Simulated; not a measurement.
# Sb2Ag6S6, PBE: a self-consistent calculation at fixed positions

Program: an electronic-structure code (development build), plane waves with its own PAW datasets. The cell is a slab in vacuum. It was generated, and needn't be a real material.

## Input

Lengths are in Å, energies in eV and positions fractional. Keys for the starting density, mixing and convergence are left out.

```yaml
crystal:
  lattice:
    - [6.899834, 0.0, 0.0]
    - [-1.609738, 6.589712, 0.0]
    - [0.0, 0.0, 22.15941375]
  atoms:
    - { symbol: Sb, position: [0.888088, 0.873173, 0.45909121] }
    - { symbol: Sb, position: [0.19697, 0.229637, 0.5966451] }
    - { symbol: Ag, position: [0.702587, 0.277326, 0.53279939] }
    - { symbol: Ag, position: [0.987432, 0.665183, 0.58716806] }
    - { symbol: Ag, position: [0.390427, 0.194096, 0.43792393] }
    - { symbol: Ag, position: [0.937739, 0.36429, 0.39958733] }
    - { symbol: Ag, position: [0.290826, 0.680138, 0.44815421] }
    - { symbol: Ag, position: [0.50523, 0.71067, 0.57189909] }
    - { symbol: S, position: [0.056275, 0.400005, 0.52939752] }
    - { symbol: S, position: [0.920522, 0.951221, 0.61641585] }
    - { symbol: S, position: [0.385181, 0.043506, 0.52716249] }
    - { symbol: S, position: [0.067873, 0.730695, 0.38358416] }
    - { symbol: S, position: [0.609782, 0.610029, 0.47728503] }
    - { symbol: S, position: [0.682147, 0.019655, 0.38606439] }
kpoints:
  mp_grid: { grid: [3, 3, 1], shift: [0.0, 0.0, 0.0] }
magnetization:
  spin_polarized: false
scf:
  occupations: { method: fermi_dirac }
  lower_state_search: "off"
hamiltonian:
  pseudopotentials: { kind: paw }
  xc: pbe
efield:
  axis: 3
  dipole_correction: true
basis:
  ecutwfc: 420
```

## Result

- Free energy: -63922.6125 eV per cell, -4565.9009 eV per atom (its zero depends on the PAW datasets)
- Energy extrapolated to zero smearing: -63922.6087 eV per cell
- Valence electrons: 180
- k-points at the start of the run: 5
- Spin: not polarised

Electrons near each atom are the smooth valence density's integral over a sphere (radii in Å: Sb 1.40, Ag 1.40, S 1.32). The spheres may overlap, only waves up to 11 Å⁻¹ are summed, and the values aren't ionic charges.

| Atom | Electrons |
|---|---|
| Sb 1 | 13.17 |
| Sb 2 | 13.24 |
| Ag 3 | 18.11 |
| Ag 4 | 18.24 |
| Ag 5 | 18.04 |
| Ag 6 | 17.96 |
| Ag 7 | 18.24 |
| Ag 8 | 17.94 |
| S 9 | 5.60 |
| S 10 | 5.47 |
| S 11 | 5.51 |
| S 12 | 5.50 |
| S 13 | 5.51 |
| S 14 | 5.20 |

Long-wave Fourier components of the smooth valence density, as its integral over the cell times exp(-iG·r), in electrons:

| h k l | d, Å | Re | Im |
|---|---|---|---|
| 0 0 1 | 22.159 | -159 | -0.41 |
| 0 0 2 | 11.080 | 105 | 0.38 |
| 0 0 3 | 7.386 | -39.0 | -0.12 |
| 1 0 0 | 6.703 | 11.6 | -3.26 |
| 0 1 0 | 6.590 | -11.5 | 2.32 |
| 1 0 1 | 6.416 | -5.36 | 2.21 |
| 1 0 -1 | 6.416 | -6.57 | 3.27 |
| 0 1 1 | 6.316 | 3.20 | -2.74 |
| 0 1 -1 | 6.316 | 17.9 | -1.57 |
| 1 0 2 | 5.735 | -5.99 | -0.09 |
| 1 0 -2 | 5.735 | -9.01 | -1.83 |
| 0 1 2 | 5.664 | 4.13 | 3.98 |
| 0 1 -2 | 5.664 | -19.2 | -0.66 |
| 0 0 4 | 5.540 | -16.7 | 0.53 |

This state isn't known to be the ground state.
